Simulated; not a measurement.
# N8Ge4, PBE: a self-consistent calculation at fixed positions

Program: an electronic-structure code (development build), plane waves with its own PAW datasets. The cell is a known structure type with other elements put in, at an estimated volume. It was generated, and needn't be a real material.

## Input

Lengths are in Å, energies in eV and positions fractional. Keys for the starting density, mixing and convergence are left out.

```yaml
crystal:
  lattice:
    - [5.783764, 0.0, 0.0]
    - [0.0, 3.731627, 0.0]
    - [0.0, 0.0, 6.920818]
  atoms:
    - { symbol: "N", position: [0.0196, 0.25, 0.6863] }
    - { symbol: "N", position: [0.4804, 0.75, 0.1863] }
    - { symbol: "N", position: [0.5196, 0.25, 0.8137] }
    - { symbol: "N", position: [0.9804, 0.75, 0.3137] }
    - { symbol: Ge, position: [0.247, 0.25, 0.404] }
    - { symbol: Ge, position: [0.253, 0.75, 0.904] }
    - { symbol: Ge, position: [0.747, 0.25, 0.096] }
    - { symbol: Ge, position: [0.753, 0.75, 0.596] }
    - { symbol: "N", position: [0.1545, 0.25, 0.0791] }
    - { symbol: "N", position: [0.3455, 0.75, 0.5791] }
    - { symbol: "N", position: [0.6545, 0.25, 0.4209] }
    - { symbol: "N", position: [0.8455, 0.75, 0.9209] }
kpoints:
  mp_grid: { grid: [3, 5, 3], shift: [0.0, 0.5, 0.0] }
magnetization:
  spin_polarized: false
scf:
  occupations: { method: fermi_dirac, width: 0.01 }
  lower_state_search: "off"
hamiltonian:
  pseudopotentials: { kind: paw }
  xc: pbe
basis:
  ecutwfc: 420
```

## Result

- Free energy: -20225.8856 eV per cell, -1685.4905 eV per atom (its zero depends on the PAW datasets)
- Energy extrapolated to zero smearing: -20225.8818 eV per cell
- Valence electrons: 96
- k-points at the start of the run: 12
- Spin: not polarised

Electrons near each atom are the smooth valence density's integral over a sphere (radii in Å: N 1.02, Ge 1.40). The spheres may overlap, only waves up to 11 Å⁻¹ are summed, and the values aren't ionic charges.

| Atom | Electrons |
|---|---|
| N 1 | 4.32 |
| N 2 | 4.32 |
| N 3 | 4.32 |
| N 4 | 4.32 |
| Ge 5 | 12.57 |
| Ge 6 | 12.57 |
| Ge 7 | 12.57 |
| Ge 8 | 12.57 |
| N 9 | 4.43 |
| N 10 | 4.43 |
| N 11 | 4.43 |
| N 12 | 4.43 |

Long-wave Fourier components of the smooth valence density, as its integral over the cell times exp(-iG·r), in electrons:

| h k l | d, Å | Re | Im |
|---|---|---|---|
| 1 0 1 | 4.438 | 1.09 | 0.00 |
| 1 0 -1 | 4.438 | 1.09 | 0.00 |
| 0 0 2 | 3.460 | 12.4 | 0.00 |
| 0 1 1 | 3.285 | -16.3 | 0.00 |
| 0 1 -1 | 3.285 | 16.3 | 0.00 |
| 1 0 2 | 2.970 | 25.2 | 0.00 |
| 1 0 -2 | 2.970 | -25.2 | 0.00 |
| 2 0 0 | 2.892 | -29.5 | 0.00 |
| 1 1 1 | 2.856 | 21.9 | 0.00 |
| 1 1 -1 | 2.856 | 21.9 | 0.00 |
| 1 -1 1 | 2.856 | -21.9 | 0.00 |
| 1 -1 -1 | 2.856 | -21.9 | 0.00 |
| 2 0 1 | 2.668 | -3.36 | 0.00 |
| 2 0 -1 | 2.668 | 3.36 | 0.00 |

This state isn't known to be the ground state.
